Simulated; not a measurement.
# Pd2I6, a composed functional: a self-consistent calculation at fixed positions

Program: an electronic-structure code (development build), plane waves with its own PAW datasets. The cell is a known structure type with other elements put in, at an estimated volume. It was generated, and needn't be a real material.

## Input

Lengths are in Å, energies in eV and positions fractional. Keys for the starting density, mixing and convergence are left out.

```yaml
crystal:
  lattice:
    - [7.088499, 0.0, 0.0]
    - [-3.544249, 6.138823, 0.0]
    - [0.0, 0.0, 7.46701]
  atoms:
    - { symbol: Pd, position: [0.3333, 0.6667, 0.25] }
    - { symbol: Pd, position: [0.6666, 0.3333, 0.75] }
    - { symbol: I, position: [0.0393, 0.357, 0.25] }
    - { symbol: I, position: [0.6823, 0.0393, 0.75] }
    - { symbol: I, position: [0.643, 0.6823, 0.25] }
    - { symbol: I, position: [0.9607, 0.643, 0.75] }
    - { symbol: I, position: [0.3177, 0.9607, 0.25] }
    - { symbol: I, position: [0.357, 0.3177, 0.75] }
kpoints:
  mp_grid: { grid: [2, 2, 1], shift: [0, 0, 0] }
magnetization:
  spin_polarized: false
scf:
  occupations: { method: fermi_dirac }
hamiltonian:
  pseudopotentials: { kind: paw }
  xc:
    exchange: hjs_pbesol
    correlation: pbesol
    exx: { coeff: 0.162, omega: 0.179 }
basis:
  ecutwfc: 420
```

## Result

The hybrid ran on the mesh above. Its free energy and density were then corrected to a 3×3×3 mesh, by adding the change that a PBEsol run showed between the two meshes.

- Free energy: -58526.4687 eV per cell, -7315.8086 eV per atom (its zero depends on the PAW datasets)
- Valence electrons: 138
- k-points at the start of the run: 4
- Spin: not polarised

Electrons near each atom are the smooth valence density's integral over a sphere (radii in Å: Pd 1.40, I 1.40). The spheres may overlap, only waves up to 11 Å⁻¹ are summed, and the values aren't ionic charges.

| Atom | Electrons |
|---|---|
| Pd 1 | 18.54 |
| Pd 2 | 18.54 |
| I 3 | 15.40 |
| I 4 | 15.39 |
| I 5 | 15.39 |
| I 6 | 15.39 |
| I 7 | 15.39 |
| I 8 | 15.39 |

Long-wave Fourier components of the smooth valence density, as its integral over the cell times exp(-iG·r), in electrons:

| h k l | d, Å | Re | Im |
|---|---|---|---|
| 0 1 0 | 6.139 | -17.9 | 0.00 |
| 1 0 0 | 6.139 | -18.0 | 0.00 |
| 1 -1 0 | 6.139 | -18.0 | 0.00 |
| 0 1 1 | 4.742 | 35.8 | 0.00 |
| 0 1 -1 | 4.742 | -35.8 | 0.00 |
| 1 0 1 | 4.742 | -35.8 | -0.01 |
| 1 0 -1 | 4.742 | 35.8 | 0.01 |
| 1 -1 1 | 4.742 | 35.8 | 0.01 |
| 1 -1 -1 | 4.742 | -35.8 | -0.01 |
| 0 0 2 | 3.733 | -97.0 | 0.00 |
| 1 1 0 | 3.544 | -6.80 | 0.01 |
| 1 -2 0 | 3.544 | -6.80 | 0.01 |
| 2 -1 0 | 3.544 | -6.80 | 0.02 |
| 1 1 1 | 3.202 | -52.9 | 0.00 |

This state isn't known to be the ground state.
